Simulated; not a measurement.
# Ga2F6, r2SCAN: a self-consistent calculation at fixed positions

Program: an electronic-structure code (development build), plane waves with its own PAW datasets. The cell is strained, with displaced atoms. It was generated, and needn't be a real material.

## Input

Lengths are in Å, energies in eV and positions fractional. Keys for the starting density, mixing and convergence are left out.

```yaml
crystal:
  lattice:
    - [5.034256, -0.001897, 0.010415]
    - [-2.518771, 4.344288, -0.017577]
    - [-2.508678, 1.436388, 4.315752]
  atoms:
    - { symbol: Ga, position: [0.994924, 0.007308, 0.974829] }
    - { symbol: Ga, position: [0.521887, 0.51612, 0.508864] }
    - { symbol: F, position: [0.109469, 0.639987, 0.224735] }
    - { symbol: F, position: [0.382093, 0.315135, 0.264635] }
    - { symbol: F, position: [0.718131, 0.830478, 0.262209] }
    - { symbol: F, position: [0.893609, 0.370764, 0.749302] }
    - { symbol: F, position: [0.654154, 0.766929, 0.742535] }
    - { symbol: F, position: [0.223412, 0.131768, 0.759552] }
kpoints:
  mp_grid: { grid: [4, 4, 4], shift: [0.5, 0.0, 0.5] }
magnetization:
  spin_polarized: false
scf:
  occupations: { method: cold, width: 0.1983 }
  lower_state_search: "off"
hamiltonian:
  pseudopotentials: { kind: paw }
  xc: r2scan
basis:
  ecutwfc: 500
```

## Result

- Free energy: -12442.8600 eV per cell, -1555.3575 eV per atom (its zero depends on the PAW datasets)
- Energy extrapolated to zero smearing: -12442.8600 eV per cell
- Valence electrons: 68
- k-points at the start of the run: 32
- Spin: not polarised

Electrons near each atom are the smooth valence density's integral over a sphere (radii in Å: Ga 1.40, F 0.96). The spheres may overlap, only waves up to 11 Å⁻¹ are summed, and the values aren't ionic charges.

| Atom | Electrons |
|---|---|
| Ga 1 | 13.81 |
| Ga 2 | 14.13 |
| F 3 | 6.77 |
| F 4 | 6.86 |
| F 5 | 6.87 |
| F 6 | 6.80 |
| F 7 | 6.85 |
| F 8 | 6.87 |

Long-wave Fourier components of the smooth valence density, as its integral over the cell times exp(-iG·r), in electrons:

| h k l | d, Å | Re | Im |
|---|---|---|---|
| 0 0 1 | 4.325 | -0.13 | 2.20 |
| 1 0 0 | 4.129 | 1.48 | 2.49 |
| 0 1 0 | 4.126 | -2.83 | 2.20 |
| 1 -1 -1 | 4.122 | -0.55 | -1.09 |
| 1 -1 0 | 3.628 | 27.0 | 2.18 |
| 1 0 -1 | 3.614 | 25.2 | -6.66 |
| 0 1 1 | 3.600 | 25.7 | 3.74 |
| 0 1 -1 | 2.606 | 10.0 | -5.04 |
| 1 0 1 | 2.602 | 13.6 | 1.72 |
| 1 -1 -2 | 2.594 | 9.36 | -6.16 |
| 2 -1 -1 | 2.517 | 6.87 | -3.29 |
| 1 -2 -1 | 2.511 | 2.66 | -2.93 |
| 1 1 0 | 2.509 | 1.93 | -2.13 |
| 1 -1 1 | 2.236 | -2.38 | 1.59 |

This state isn't known to be the ground state.
